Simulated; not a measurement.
# Rh3BLu, r2SCAN with spin-orbit coupling: a self-consistent calculation at fixed positions

Program: an electronic-structure code (development build), plane waves with its own PAW datasets. The cell matches entry 1511231 of the Crystallography Open Database, at 1.058 times its volume per atom.

## Input

Lengths are in Å, energies in eV and positions fractional. Keys for the starting density, mixing and convergence are left out.

```yaml
crystal:
  lattice:
    - [4.197819, 0.0, 0.0]
    - [0.0, 4.197819, 0.0]
    - [0.0, 0.0, 4.197819]
  atoms:
    - { symbol: Rh, position: [0.0, 0.5, 0.5], spin: 1, spin_axis: [0.0, 0.0, 1.0] }
    - { symbol: Rh, position: [0.5, 0.0, 0.5], spin: 1, spin_axis: [0.0, 0.0, 1.0] }
    - { symbol: Rh, position: [0.5, 0.5, 0.0], spin: 1, spin_axis: [0.0, 0.0, 1.0] }
    - { symbol: B, position: [0.5, 0.5, 0.5] }
    - { symbol: Lu, position: [0.0, 0.0, 0.0] }
kpoints:
  mp_grid: { grid: [4, 4, 4], shift: [0.0, 0.0, 0.0] }
magnetization:
  noncollinear: true
  spin_orbit: true
scf:
  occupations: { method: gaussian, width: 0.1383 }
hamiltonian:
  pseudopotentials: { kind: paw_fr }
  xc: r2scan
basis:
  ecutwfc: 500
```

## Result

- Free energy: -34104.8831 eV per cell, -6820.9766 eV per atom (its zero depends on the PAW datasets)
- Energy extrapolated to zero smearing: -34104.8708 eV per cell
- Valence electrons: 79
- k-points at the start of the run: 18
- Spin: spinor wavefunctions, with every site's spin moment under 0.01 μB

Electrons near each atom are the smooth valence density's integral over a sphere (radii in Å: Rh 1.40, B 1.15, Lu 1.40). The spheres may overlap, only waves up to 11 Å⁻¹ are summed, and the values aren't ionic charges.

| Atom | Electrons |
|---|---|
| Rh 1 | 16.45 |
| Rh 2 | 16.45 |
| Rh 3 | 16.45 |
| B 4 | 3.38 |
| Lu 5 | 22.92 |

Long-wave Fourier components of the smooth valence density, as its integral over the cell times exp(-iG·r), in electrons:

| h k l | d, Å | Re | Im |
|---|---|---|---|
| 0 0 1 | 4.198 | 4.86 | 0.00 |
| 0 1 0 | 4.198 | 4.86 | 0.00 |
| 1 0 0 | 4.198 | 4.86 | 0.00 |
| 0 1 1 | 2.968 | 7.72 | 0.00 |
| 0 1 -1 | 2.968 | 7.72 | 0.00 |
| 1 0 1 | 2.968 | 7.72 | 0.00 |
| 1 0 -1 | 2.968 | 7.72 | 0.00 |
| 1 1 0 | 2.968 | 7.72 | 0.00 |
| 1 -1 0 | 2.968 | 7.72 | 0.00 |
| 1 1 1 | 2.424 | 39.9 | 0.00 |
| 1 1 -1 | 2.424 | 39.9 | 0.00 |
| 1 -1 1 | 2.424 | 39.9 | 0.00 |
| 1 -1 -1 | 2.424 | 39.9 | 0.00 |
| 0 0 2 | 2.099 | 35.2 | 0.00 |

This state isn't known to be the ground state.
